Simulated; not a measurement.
# B2Be4O6F2, revPBE: a self-consistent calculation at fixed positions

Program: an electronic-structure code (development build), plane waves with its own PAW datasets. The cell matches entry 4347898 of the Crystallography Open Database, at 0.982 times its volume per atom.

## Input

Lengths are in Å, energies in eV and positions fractional. Keys for the starting density, mixing and convergence are left out.

```yaml
crystal:
  lattice:
    - [4.415108, 0.0, 0.0]
    - [-2.207554, 3.823602, 0.0]
    - [-2.207554, 1.274534, 8.267193]
  atoms:
    - { symbol: B, position: [0.75, 0.25, 0.2501] }
    - { symbol: B, position: [0.25, 0.75, 0.7499] }
    - { symbol: Be, position: [0.43716, 0.56284, 0.31148] }
    - { symbol: Be, position: [0.06284, 0.93716, 0.18852] }
    - { symbol: Be, position: [0.56284, 0.43716, 0.68852] }
    - { symbol: Be, position: [0.93716, 0.06284, 0.81148] }
    - { symbol: O, position: [0.05878, 0.25, 0.2501] }
    - { symbol: O, position: [0.75, 0.55868, 0.2501] }
    - { symbol: O, position: [0.44132, 0.94122, 0.2501] }
    - { symbol: O, position: [0.94122, 0.75, 0.7499] }
    - { symbol: O, position: [0.25, 0.44132, 0.7499] }
    - { symbol: O, position: [0.55868, 0.05878, 0.7499] }
    - { symbol: F, position: [0.5, 0.5, 0.5] }
    - { symbol: F, position: [0.0, 0.0, 0.0] }
kpoints:
  mp_grid: { grid: [5, 5, 2], shift: [0.0, 0.0, 0.5] }
magnetization:
  spin_polarized: false
scf:
  occupations: { method: fermi_dirac }
  lower_state_search: "off"
hamiltonian:
  pseudopotentials: { kind: paw }
  xc: revpbe
basis:
  ecutwfc: 420
```

## Result

- Free energy: -5737.6873 eV per cell, -409.8348 eV per atom (its zero depends on the PAW datasets)
- Energy extrapolated to zero smearing: -5737.6873 eV per cell
- Valence electrons: 64
- k-points at the start of the run: 25
- Spin: not polarised

Electrons near each atom are the smooth valence density's integral over a sphere (radii in Å: B 1.15, Be 1.31, O 0.95, F 0.96). The spheres may overlap, only waves up to 11 Å⁻¹ are summed, and the values aren't ionic charges.

| Atom | Electrons |
|---|---|
| B 1 | 5.50 |
| B 2 | 5.50 |
| Be 3 | 5.00 |
| Be 4 | 4.99 |
| Be 5 | 5.00 |
| Be 6 | 4.99 |
| O 7 | 6.04 |
| O 8 | 6.04 |
| O 9 | 6.04 |
| O 10 | 6.04 |
| O 11 | 6.04 |
| O 12 | 6.04 |
| F 13 | 6.84 |
| F 14 | 6.84 |

Long-wave Fourier components of the smooth valence density, as the integral over the cell of the density times exp(-iG·r), in electrons:

| h k l | d, Å | Re | Im |
|---|---|---|---|
| 0 0 1 | 8.267 | -0.03 | 0.00 |
| 0 0 2 | 4.134 | -25.1 | 0.00 |
| 0 1 1 | 3.654 | 8.29 | 0.00 |
| 1 0 -1 | 3.654 | 8.29 | 0.00 |
| 1 -1 0 | 3.654 | 8.29 | 0.00 |
| 0 1 -1 | 3.255 | 16.6 | 0.00 |
| 1 0 1 | 3.255 | 16.6 | 0.00 |
| 1 -1 -2 | 3.255 | 16.6 | 0.00 |
| 0 0 3 | 2.756 | 0.05 | 0.00 |
| 0 1 3 | 2.408 | 12.4 | 0.00 |
| 1 0 -3 | 2.408 | 12.4 | 0.00 |
| 1 -1 2 | 2.408 | 12.4 | 0.00 |
| 1 1 0 | 2.208 | 0.49 | 0.00 |
| 1 -2 -1 | 2.208 | 0.49 | 0.00 |

This state isn't known to be the ground state.
